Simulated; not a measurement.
# Sn2P2O6H2, r2SCAN: a self-consistent calculation at fixed positions

Program: an electronic-structure code (development build), plane waves with its own PAW datasets. The cell comes from a database entry, at a slightly scaled volume.

## Input

Lengths are in Å, energies in eV and positions fractional. Keys for the starting density, mixing and convergence are left out.

```yaml
crystal:
  lattice:
    - [4.675546, 0.0, 4.021526]
    - [3.542621, -6.181725, 0.0]
    - [2.409695, 0.0, -4.021526]
  atoms:
    - { symbol: Sn, position: [0.75608, 0.27076, 0.82781] }
    - { symbol: Sn, position: [0.02684, 0.72924, 0.59857] }
    - { symbol: P, position: [0.36444, 0.27832, 0.25664] }
    - { symbol: P, position: [0.64276, 0.72168, 0.03496] }
    - { symbol: O, position: [0.5957, 0.1586, 0.1785] }
    - { symbol: O, position: [0.7543, 0.8414, 0.8371] }
    - { symbol: O, position: [0.1453, 0.4368, 0.9722] }
    - { symbol: O, position: [0.5821, 0.5632, 0.909] }
    - { symbol: O, position: [0.4087, 0.3864, 0.4878] }
    - { symbol: O, position: [0.7951, 0.6136, 0.3742] }
    - { symbol: H, position: [0.266069, 0.142695, 0.379475] }
    - { symbol: H, position: [0.408764, 0.857305, 0.02217] }
kpoints:
  mp_grid: { grid: [4, 3, 4], shift: [0.0, 0.5, 0.0] }
magnetization:
  spin_polarized: false
scf:
  occupations: { method: gaussian, width: 0.0979 }
  lower_state_search: "off"
hamiltonian:
  pseudopotentials: { kind: paw }
  xc: r2scan
basis:
  ecutwfc: 500
```

## Result

- Free energy: -17042.8908 eV per cell, -1420.2409 eV per atom (its zero depends on the PAW datasets)
- Energy extrapolated to zero smearing: -17042.8908 eV per cell
- Valence electrons: 76
- k-points at the start of the run: 26
- Spin: not polarised

Electrons near each atom are the smooth valence density's integral over a sphere (radii in Å: Sn 1.40, P 1.39, O 0.95, H 0.66). The spheres may overlap, only waves up to 11 Å⁻¹ are summed, and the values aren't ionic charges.

| Atom | Electrons |
|---|---|
| Sn 1 | 12.13 |
| Sn 2 | 12.13 |
| P 3 | 8.86 |
| P 4 | 8.86 |
| O 5 | 5.94 |
| O 6 | 5.94 |
| O 7 | 5.94 |
| O 8 | 5.94 |
| O 9 | 5.93 |
| O 10 | 5.93 |
| H 11 | 0.80 |
| H 12 | 0.80 |

Long-wave Fourier components of the smooth valence density, as its integral over the cell times exp(-iG·r), in electrons:

| h k l | d, Å | Re | Im |
|---|---|---|---|
| 0 1 0 | 6.182 | -16.0 | 0.00 |
| 1 0 0 | 5.454 | -2.51 | 17.5 |
| 1 1 0 | 5.454 | -2.51 | 17.5 |
| 0 0 1 | 4.328 | 4.91 | 10.4 |
| 0 1 1 | 4.328 | -4.91 | -10.4 |
| 1 -1 0 | 3.411 | 1.84 | -9.74 |
| 1 2 0 | 3.411 | 1.84 | -9.74 |
| 1 1 -1 | 3.371 | 1.45 | -20.0 |
| 1 -1 -1 | 3.371 | -1.45 | 20.0 |
| 0 2 0 | 3.091 | -15.6 | 0.00 |
| 0 1 -1 | 3.075 | 5.25 | -5.15 |
| 0 2 1 | 3.075 | -5.25 | -5.15 |
| 2 1 0 | 3.039 | 2.20 | 10.1 |
| 1 0 1 | 2.986 | -13.9 | 15.0 |

This state isn't known to be the ground state.
